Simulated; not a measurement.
# ClSn4O8, a composed functional: a self-consistent calculation at fixed positions

Program: an electronic-structure code (development build), plane waves with its own PAW datasets. The cell is a known structure type with other elements put in, at an estimated volume. It was generated, and needn't be a real material.

## Input

Lengths are in Å, energies in eV and positions fractional. Keys for the starting density, mixing and convergence are left out.

```yaml
crystal:
  lattice:
    - [0.0, 3.271604, 0.0]
    - [6.624317, -1.635802, 0.0]
    - [-0.736824, 1.635802, -8.389502]
  atoms:
    - { symbol: Cl, position: [0.0, 0.0, 0.0] }
    - { symbol: Sn, position: [0.7576, 0.1556, 0.6404] }
    - { symbol: Sn, position: [0.2424, 0.8444, 0.3596] }
    - { symbol: Sn, position: [0.4621, 0.6433, 0.7191] }
    - { symbol: Sn, position: [0.5379, 0.3567, 0.2809] }
    - { symbol: O, position: [0.1627, 0.1071, 0.7817] }
    - { symbol: O, position: [0.8373, 0.8929, 0.2183] }
    - { symbol: O, position: [0.6446, 0.8274, 0.5382] }
    - { symbol: O, position: [0.3554, 0.1726, 0.4618] }
    - { symbol: O, position: [0.4403, 0.8068, 0.9262] }
    - { symbol: O, position: [0.5597, 0.1932, 0.0738] }
    - { symbol: O, position: [0.8912, 0.476, 0.6936] }
    - { symbol: O, position: [0.1088, 0.524, 0.3064] }
kpoints:
  mp_grid: { grid: [6, 3, 2], shift: [0.5, 0.0, 0.0] }
magnetization:
  spin_polarized: false
scf:
  occupations: { method: fermi_dirac }
  lower_state_search: "off"
hamiltonian:
  pseudopotentials: { kind: paw }
  xc: { exchange: r2scan, correlation: pbe }
basis:
  ecutwfc: 500
```

## Result

- Free energy: -29773.4609 eV per cell, -2290.2662 eV per atom (its zero depends on the PAW datasets)
- Energy extrapolated to zero smearing: -29773.3771 eV per cell
- Valence electrons: 111
- k-points at the start of the run: 18
- Spin: not polarised

Electrons near each atom are the smooth valence density's integral over a sphere (radii in Å: Cl 1.28, Sn 1.40, O 0.95). The spheres may overlap, only waves up to 11 Å⁻¹ are summed, and the values aren't ionic charges.

| Atom | Electrons |
|---|---|
| Cl 1 | 6.18 |
| Sn 2 | 12.40 |
| Sn 3 | 12.40 |
| Sn 4 | 12.76 |
| Sn 5 | 12.76 |
| O 6 | 5.70 |
| O 7 | 5.70 |
| O 8 | 5.77 |
| O 9 | 5.77 |
| O 10 | 5.59 |
| O 11 | 5.59 |
| O 12 | 5.84 |
| O 13 | 5.84 |

Long-wave Fourier components of the smooth valence density, as its integral over the cell times exp(-iG·r), in electrons:

| h k l | d, Å | Re | Im |
|---|---|---|---|
| 0 0 1 | 8.389 | -17.1 | 0.00 |
| 0 1 0 | 6.599 | 11.4 | 0.00 |
| 0 1 -1 | 5.422 | 5.62 | 0.00 |
| 0 1 1 | 4.979 | 2.50 | 0.00 |
| 0 0 2 | 4.195 | -19.7 | 0.00 |
| 0 1 -2 | 3.689 | 31.1 | 0.00 |
| 0 1 2 | 3.408 | 7.24 | 0.00 |
| 0 2 0 | 3.300 | -8.14 | 0.00 |
| 0 2 -1 | 3.166 | -25.5 | 0.00 |
| 1 0 0 | 3.132 | -14.1 | 0.00 |
| 1 -1 1 | 3.132 | -14.1 | 0.00 |
| 1 0 1 | 3.108 | -4.49 | 0.00 |
| 1 -1 0 | 3.108 | -4.49 | 0.00 |
| 0 2 1 | 2.983 | 32.5 | 0.00 |

This state isn't known to be the ground state.
